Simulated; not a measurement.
# S4Tl3Ta, PBE: a self-consistent calculation at fixed positions

Program: an electronic-structure code (development build), plane waves with its own PAW datasets. The cell is a crystal's, with a point defect. It was generated, and needn't be a real material.

## Input

Lengths are in Å, energies in eV and positions fractional. Keys for the starting density, mixing and convergence are left out.

```yaml
crystal:
  lattice:
    - [-3.812232, 3.808692, 3.80335]
    - [3.811758, -3.812322, 3.806505]
    - [3.811015, 3.811105, -3.80698]
  atoms:
    - { symbol: S, position: [0.354192, 0.365466, 0.372831] }
    - { symbol: Tl, position: [0.629862, 0.990673, 0.997959] }
    - { symbol: S, position: [0.021258, 0.964794, 0.662602] }
    - { symbol: S, position: [0.950703, 0.589281, 0.987443] }
    - { symbol: Tl, position: [0.028021, 0.499209, 0.505961] }
    - { symbol: Tl, position: [0.478833, 0.987446, 0.482805] }
    - { symbol: S, position: [0.484717, 0.474876, 0.987688] }
    - { symbol: Ta, position: [0.005944, 0.010914, 0.015107] }
kpoints:
  mp_grid: { grid: [4, 4, 4], shift: [0.5, 0.0, 0.0] }
magnetization:
  spin_polarized: false
scf:
  occupations: { method: fermi_dirac, width: 0.0117 }
  lower_state_search: "off"
hamiltonian:
  pseudopotentials: { kind: paw }
  xc: pbe
basis:
  ecutwfc: 420
```

## Result

- Free energy: -47871.0196 eV per cell, -5983.8775 eV per atom (its zero depends on the PAW datasets)
- Energy extrapolated to zero smearing: -47871.0184 eV per cell
- Valence electrons: 76
- k-points at the start of the run: 32
- Spin: not polarised

Electrons near each atom are the smooth valence density's integral over a sphere (radii in Å: S 1.32, Tl 1.40, Ta 1.40). The spheres may overlap, only waves up to 11 Å⁻¹ are summed, and the values aren't ionic charges.

| Atom | Electrons |
|---|---|
| S 1 | 5.27 |
| Tl 2 | 11.41 |
| S 3 | 5.28 |
| S 4 | 5.06 |
| Tl 5 | 11.19 |
| Tl 6 | 11.15 |
| S 7 | 4.89 |
| Ta 8 | 11.33 |

Long-wave Fourier components of the smooth valence density, as the integral over the cell of the density times exp(-iG·r), in electrons:

| h k l | d, Å | Re | Im |
|---|---|---|---|
| 1 -1 0 | 5.390 | -6.23 | 4.38 |
| 0 0 1 | 5.388 | 3.37 | -0.18 |
| 0 1 -1 | 5.387 | 15.2 | -0.31 |
| 1 0 -1 | 5.386 | 4.77 | 7.73 |
| 0 1 0 | 5.385 | 13.2 | -0.04 |
| 1 0 0 | 5.382 | 4.54 | 0.61 |
| 1 -1 -1 | 3.811 | 15.2 | 3.04 |
| 1 -1 1 | 3.810 | 17.8 | 3.38 |
| 1 1 -1 | 3.805 | 15.6 | 1.17 |
| 1 -2 0 | 3.112 | 0.46 | 9.10 |
| 1 -2 1 | 3.111 | 2.98 | 13.9 |
| 1 0 -2 | 3.111 | -1.22 | 11.1 |
| 0 1 -2 | 3.111 | 5.25 | 5.35 |
| 2 -1 -1 | 3.111 | 1.69 | -12.6 |

This state isn't known to be the ground state.
